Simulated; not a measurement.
# Hf4Cd2As4, a composed functional: a self-consistent calculation at fixed positions

Program: an electronic-structure code (development build), plane waves with its own PAW datasets. The cell is a known structure type with other elements put in, at an estimated volume, with no exact symmetry. It was generated, and needn't be a real material.

## Input

Lengths are in Å, energies in eV and positions fractional. Keys for the starting density, mixing and convergence are left out.

```yaml
crystal:
  lattice:
    - [4.20656499, -0.00032901, -0.00046543]
    - [2.10390642, -7.96730008, -0.00105023]
    - [0.00081651, -0.00075633, -7.377347]
  atoms:
    - { symbol: Hf, position: [0.293617, 0.402899, 0.393578] }
    - { symbol: Hf, position: [0.718596, 0.593296, 0.896891] }
    - { symbol: Hf, position: [0.444778, 0.075375, 0.726846] }
    - { symbol: Hf, position: [0.527481, 0.932971, 0.233219] }
    - { symbol: Cd, position: [0.099128, 0.808246, 0.581624] }
    - { symbol: Cd, position: [0.914589, 0.19105, 0.079802] }
    - { symbol: As, position: [0.057575, 0.881077, 0.939053] }
    - { symbol: As, position: [0.94886, 0.119025, 0.432232] }
    - { symbol: As, position: [0.335006, 0.336597, 0.002517] }
    - { symbol: As, position: [0.660751, 0.650262, 0.508412] }
kpoints:
  mp_grid: { grid: [5, 3, 3], shift: [0.0, 0.5, 0.0] }
magnetization:
  spin_polarized: false
scf:
  occupations: { method: gaussian, width: 0.0443 }
  lower_state_search: "off"
hamiltonian:
  pseudopotentials: { kind: paw }
  xc: { exchange: { slater: 0.45, pbe: 0.55 }, correlation: lyp }
basis:
  ecutwfc: 420
```

## Result

- Free energy: -97784.8030 eV per cell, -9778.4803 eV per atom (its zero depends on the PAW datasets)
- Energy extrapolated to zero smearing: -97784.7989 eV per cell
- Valence electrons: 204
- k-points at the start of the run: 23
- Spin: not polarised

Electrons near each atom are the smooth valence density's integral over a sphere (radii in Å: Hf 1.40, Cd 1.40, As 1.40). The spheres may overlap, only waves up to 11 Å⁻¹ are summed, and the values aren't ionic charges.

| Atom | Electrons |
|---|---|
| Hf 1 | 23.66 |
| Hf 2 | 23.64 |
| Hf 3 | 23.74 |
| Hf 4 | 23.75 |
| Cd 5 | 18.99 |
| Cd 6 | 19.05 |
| As 7 | 14.08 |
| As 8 | 14.11 |
| As 9 | 14.24 |
| As 10 | 14.20 |

Long-wave Fourier components of the smooth valence density, as its integral over the cell times exp(-iG·r), in electrons:

| h k l | d, Å | Re | Im |
|---|---|---|---|
| 0 1 0 | 7.967 | 22.2 | -2.25 |
| 0 0 1 | 7.377 | -0.30 | -0.36 |
| 0 1 1 | 5.414 | -19.7 | -12.4 |
| 0 1 -1 | 5.412 | 19.6 | -10.2 |
| 1 1 0 | 4.067 | -17.0 | -4.12 |
| 1 0 0 | 4.067 | -12.3 | -4.86 |
| 0 2 0 | 3.984 | 9.21 | -1.83 |
| 0 0 2 | 3.689 | 26.3 | 17.0 |
| 1 1 1 | 3.562 | 2.19 | -16.8 |
| 1 0 1 | 3.562 | -0.09 | 19.9 |
| 1 1 -1 | 3.562 | -4.90 | -15.2 |
| 1 0 -1 | 3.561 | 5.43 | 18.0 |
| 0 2 1 | 3.506 | 32.1 | -2.45 |
| 0 2 -1 | 3.505 | -34.4 | 0.52 |

This state isn't known to be the ground state.
